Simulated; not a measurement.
# Pb4Mn4O12, PBE: a self-consistent calculation at fixed positions

Program: an electronic-structure code (development build), plane waves with its own PAW datasets. The cell is a known structure type with other elements put in, at an estimated volume. It was generated, and needn't be a real material.

## Input

Lengths are in Å, energies in eV and positions fractional. Keys for the starting density, mixing and convergence are left out.

```yaml
crystal:
  lattice:
    - [11.2561286, 0.0, 0.0]
    - [-2.81403265, 4.87405563, 0.0]
    - [-2.81403265, 1.62468521, 4.66871797]
  atoms:
    - { symbol: Pb, position: [0.0, 0.0, 0.0] }
    - { symbol: Pb, position: [0.5, 0.0, 0.0] }
    - { symbol: Pb, position: [0.25, 0.5, 0.5] }
    - { symbol: Pb, position: [0.75, 0.5, 0.5] }
    - { symbol: Mn, position: [0.11144, 0.77712, 0.66864] }
    - { symbol: Mn, position: [0.61144, 0.77712, 0.66864] }
    - { symbol: Mn, position: [0.36144, 0.27712, 0.16864] }
    - { symbol: Mn, position: [0.86144, 0.27712, 0.16864] }
    - { symbol: O, position: [0.20282, 0.06156, 0.86632] }
    - { symbol: O, position: [0.70282, 0.06156, 0.86632] }
    - { symbol: O, position: [0.46922, 0.47776, 0.86632] }
    - { symbol: O, position: [0.96922, 0.47776, 0.86632] }
    - { symbol: O, position: [0.26112, 0.59436, 0.86632] }
    - { symbol: O, position: [0.76112, 0.59436, 0.86632] }
    - { symbol: O, position: [0.21922, 0.09436, 0.36632] }
    - { symbol: O, position: [0.71922, 0.09436, 0.36632] }
    - { symbol: O, position: [0.01112, 0.56156, 0.36632] }
    - { symbol: O, position: [0.51112, 0.56156, 0.36632] }
    - { symbol: O, position: [0.45282, 0.97776, 0.36632] }
    - { symbol: O, position: [0.95282, 0.97776, 0.36632] }
kpoints:
  mp_grid: { grid: [2, 4, 4], shift: [0.5, 0.0, 0.5] }
magnetization:
  spin_polarized: true
scf:
  occupations: { method: fermi_dirac, width: 0.0141 }
hamiltonian:
  pseudopotentials: { kind: paw }
  xc: pbe
basis:
  ecutwfc: 420
```

## Result

- Free energy: -70026.2012 eV per cell, -3501.3101 eV per atom (its zero depends on the PAW datasets)
- Energy extrapolated to zero smearing: -70026.1985 eV per cell
- Valence electrons: 188
- k-points at the start of the run: 16 (the crystal's symmetry wasn't imposed)
- Spin: collinear
- Total spin moment of the cell: about 12.0 μB

Electrons near each atom are the smooth valence density's integral over a sphere (radii in Å: Pb 1.40, Mn 1.40, O 0.95). The spheres may overlap, only waves up to 11 Å⁻¹ are summed, and the values aren't ionic charges. The spin moments are the program's own, from other spheres that don't overlap.

| Atom | Electrons | Spin moment, μB |
|---|---|---|
| Pb 1 | 11.93 | -0.04 |
| Pb 2 | 11.93 | -0.04 |
| Pb 3 | 11.93 | -0.04 |
| Pb 4 | 11.93 | -0.04 |
| Mn 5 | 14.74 | 2.84 |
| Mn 6 | 14.74 | 2.84 |
| Mn 7 | 14.74 | 2.84 |
| Mn 8 | 14.74 | 2.84 |
| O 9 | 5.60 | -0.07 |
| O 10 | 5.60 | -0.07 |
| O 11 | 5.61 | -0.06 |
| O 12 | 5.61 | -0.06 |
| O 13 | 5.61 | -0.07 |
| O 14 | 5.61 | -0.07 |
| O 15 | 5.61 | -0.06 |
| O 16 | 5.61 | -0.06 |
| O 17 | 5.61 | -0.07 |
| O 18 | 5.61 | -0.07 |
| O 19 | 5.60 | -0.07 |
| O 20 | 5.60 | -0.07 |

Long-wave Fourier components of the smooth valence density, as its integral over the cell times exp(-iG·r), in electrons:

| h k l | d, Å | Re | Im |
|---|---|---|---|
| 0 1 1 | 4.000 | -19.3 | -28.6 |
| 2 -1 0 | 4.000 | -19.3 | -28.6 |
| 2 0 -1 | 4.000 | -19.3 | 28.5 |
| 0 1 -1 | 2.844 | 49.2 | -13.1 |
| 2 -1 -2 | 2.844 | 49.2 | -13.1 |
| 2 0 1 | 2.844 | 49.2 | 13.1 |
| 2 -2 -1 | 2.814 | 48.3 | 0.00 |
| 2 1 0 | 2.814 | 48.3 | 0.00 |
| 4 -1 -1 | 2.814 | 48.3 | 0.00 |
| 2 -2 -2 | 2.410 | -15.4 | -13.7 |
| 2 -2 0 | 2.410 | 15.4 | -13.7 |
| 2 1 -1 | 2.410 | -15.4 | -13.7 |
| 2 1 1 | 2.410 | 15.4 | -13.7 |
| 4 -1 -2 | 2.410 | 15.4 | 13.7 |

This state isn't known to be the ground state.
